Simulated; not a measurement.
# Te8Ta2, HSE06: a self-consistent calculation at fixed positions

Program: an electronic-structure code (development build), plane waves with its own PAW datasets. The cell is a crystal's, with a point defect. It was generated, and needn't be a real material.

## Input

Lengths are in Å, energies in eV and positions fractional. Keys for the starting density, mixing and convergence are left out.

```yaml
crystal:
  lattice:
    - [6.289095, -0.062054, -0.098859]
    - [-0.062054, 6.444829, -0.059428]
    - [-0.103336, -0.062119, 6.76519]
  atoms:
    - { symbol: Te, position: [0.022712, 0.981213, 0.21745] }
    - { symbol: Ta, position: [0.995524, 0.979968, 0.743672] }
    - { symbol: Te, position: [0.145187, 0.306407, 0.983853] }
    - { symbol: Te, position: [0.657453, 0.092648, 0.006667] }
    - { symbol: Te, position: [0.862393, 0.67388, 0.007706] }
    - { symbol: Te, position: [0.329004, 0.859363, 0.986912] }
    - { symbol: Ta, position: [0.856789, 0.347691, 0.519466] }
    - { symbol: Te, position: [0.287317, 0.116988, 0.494514] }
    - { symbol: Te, position: [0.107511, 0.640679, 0.507722] }
    - { symbol: Te, position: [0.676728, 0.846777, 0.490027] }
kpoints:
  mp_grid: { grid: [2, 2, 2], shift: [0, 0, 0] }
magnetization:
  spin_polarized: false
scf:
  occupations: { method: fermi_dirac }
hamiltonian:
  pseudopotentials: { kind: paw }
  xc: hse06
basis:
  ecutwfc: 420
```

## Result

The hybrid ran on the mesh above. Its free energy and density were then corrected to a 3×3×3 mesh, by adding the change that a PBE run showed between the two meshes.

- Free energy: -75731.3749 eV per cell, -7573.1375 eV per atom (its zero depends on the PAW datasets)
- Valence electrons: 154
- k-points at the start of the run: 8
- Spin: not polarised

Electrons near each atom are the smooth valence density's integral over a sphere (radii in Å: Te 1.40, Ta 1.40). The spheres may overlap, only waves up to 11 Å⁻¹ are summed, and the values aren't ionic charges.

| Atom | Electrons |
|---|---|
| Te 1 | 14.44 |
| Ta 2 | 11.38 |
| Te 3 | 14.17 |
| Te 4 | 14.29 |
| Te 5 | 14.25 |
| Te 6 | 14.38 |
| Ta 7 | 10.98 |
| Te 8 | 14.28 |
| Te 9 | 14.39 |
| Te 10 | 14.18 |

Long-wave Fourier components of the smooth valence density, as its integral over the cell times exp(-iG·r), in electrons:

| h k l | d, Å | Re | Im |
|---|---|---|---|
| 0 0 1 | 6.762 | 5.35 | -0.57 |
| 0 1 0 | 6.443 | 37.1 | 9.43 |
| 1 0 0 | 6.286 | 36.0 | -4.00 |
| 0 1 -1 | 4.709 | 5.49 | 2.87 |
| 1 0 -1 | 4.677 | -2.77 | 0.94 |
| 0 1 1 | 4.621 | 8.91 | -5.79 |
| 1 -1 0 | 4.545 | -0.37 | -4.29 |
| 1 0 1 | 4.534 | -1.63 | -0.33 |
| 1 1 0 | 4.455 | -17.4 | -0.58 |
| 1 -1 -1 | 3.788 | 1.79 | 6.87 |
| 1 1 -1 | 3.782 | 2.38 | 2.76 |
| 1 -1 1 | 3.756 | -3.71 | -1.89 |
| 1 1 1 | 3.662 | 3.52 | -0.39 |
| 0 0 2 | 3.381 | 61.8 | -3.60 |

This state isn't known to be the ground state.
